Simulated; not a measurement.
# F6AgSn, PBE: a self-consistent calculation at fixed positions

Program: an electronic-structure code (development build), plane waves with its own PAW datasets. The cell is strained, with displaced atoms. It was generated, and needn't be a real material.

## Input

Lengths are in Å, energies in eV and positions fractional. Keys for the starting density, mixing and convergence are left out.

```yaml
crystal:
  lattice:
    - [5.219221, -0.047713, 0.155498]
    - [-2.57866, 4.71513, -0.096539]
    - [0.241104, -2.821149, 5.023727]
  atoms:
    - { symbol: F, position: [0.248482, 0.830313, 0.720968] }
    - { symbol: F, position: [0.723975, 0.145322, 0.260787] }
    - { symbol: F, position: [0.541047, 0.421751, 0.728005] }
    - { symbol: F, position: [0.438574, 0.551988, 0.276561] }
    - { symbol: F, position: [0.87745, 0.155744, 0.763291] }
    - { symbol: F, position: [0.142198, 0.865834, 0.275336] }
    - { symbol: Ag, position: [0.026307, 0.036697, 0.005099] }
    - { symbol: Sn, position: [0.490306, 0.999587, 0.478199] }
kpoints:
  mp_grid: { grid: [4, 5, 4], shift: [0.5, 0.5, 0.5] }
magnetization:
  spin_polarized: false
scf:
  occupations: { method: fermi_dirac }
  lower_state_search: "off"
hamiltonian:
  pseudopotentials: { kind: paw }
  xc: pbe
basis:
  ecutwfc: 420
```

## Result

- Free energy: -18462.9162 eV per cell, -2307.8645 eV per atom (its zero depends on the PAW datasets)
- Energy extrapolated to zero smearing: -18462.8347 eV per cell
- Valence electrons: 75
- k-points at the start of the run: 40
- Spin: not polarised

Electrons near each atom are the smooth valence density's integral over a sphere (radii in Å: F 0.96, Ag 1.40, Sn 1.40). The spheres may overlap, only waves up to 11 Å⁻¹ are summed, and the values aren't ionic charges.

| Atom | Electrons |
|---|---|
| F 1 | 6.68 |
| F 2 | 6.77 |
| F 3 | 6.71 |
| F 4 | 6.69 |
| F 5 | 6.64 |
| F 6 | 6.76 |
| Ag 7 | 17.76 |
| Sn 8 | 13.07 |

Long-wave Fourier components of the smooth valence density, as its integral over the cell times exp(-iG·r), in electrons:

| h k l | d, Å | Re | Im |
|---|---|---|---|
| 0 0 1 | 5.002 | 1.18 | -1.92 |
| 1 0 0 | 4.465 | 0.40 | -4.53 |
| 0 1 -1 | 4.399 | 0.99 | -2.33 |
| 1 -1 0 | 4.314 | 1.34 | 0.08 |
| 0 1 0 | 4.080 | 27.0 | -4.27 |
| 1 -1 1 | 3.976 | 26.0 | 4.01 |
| 1 0 -1 | 3.722 | 25.6 | -1.96 |
| 1 0 1 | 3.042 | 21.0 | 2.14 |
| 0 1 -2 | 2.849 | 16.2 | -3.64 |
| 1 -1 -1 | 2.838 | 17.9 | 2.11 |
| 1 -2 1 | 2.686 | 1.78 | 5.70 |
| 1 1 -1 | 2.669 | 9.01 | -5.42 |
| 2 -1 0 | 2.602 | 0.81 | -0.44 |
| 0 1 1 | 2.596 | 7.77 | -6.19 |

This state isn't known to be the ground state.
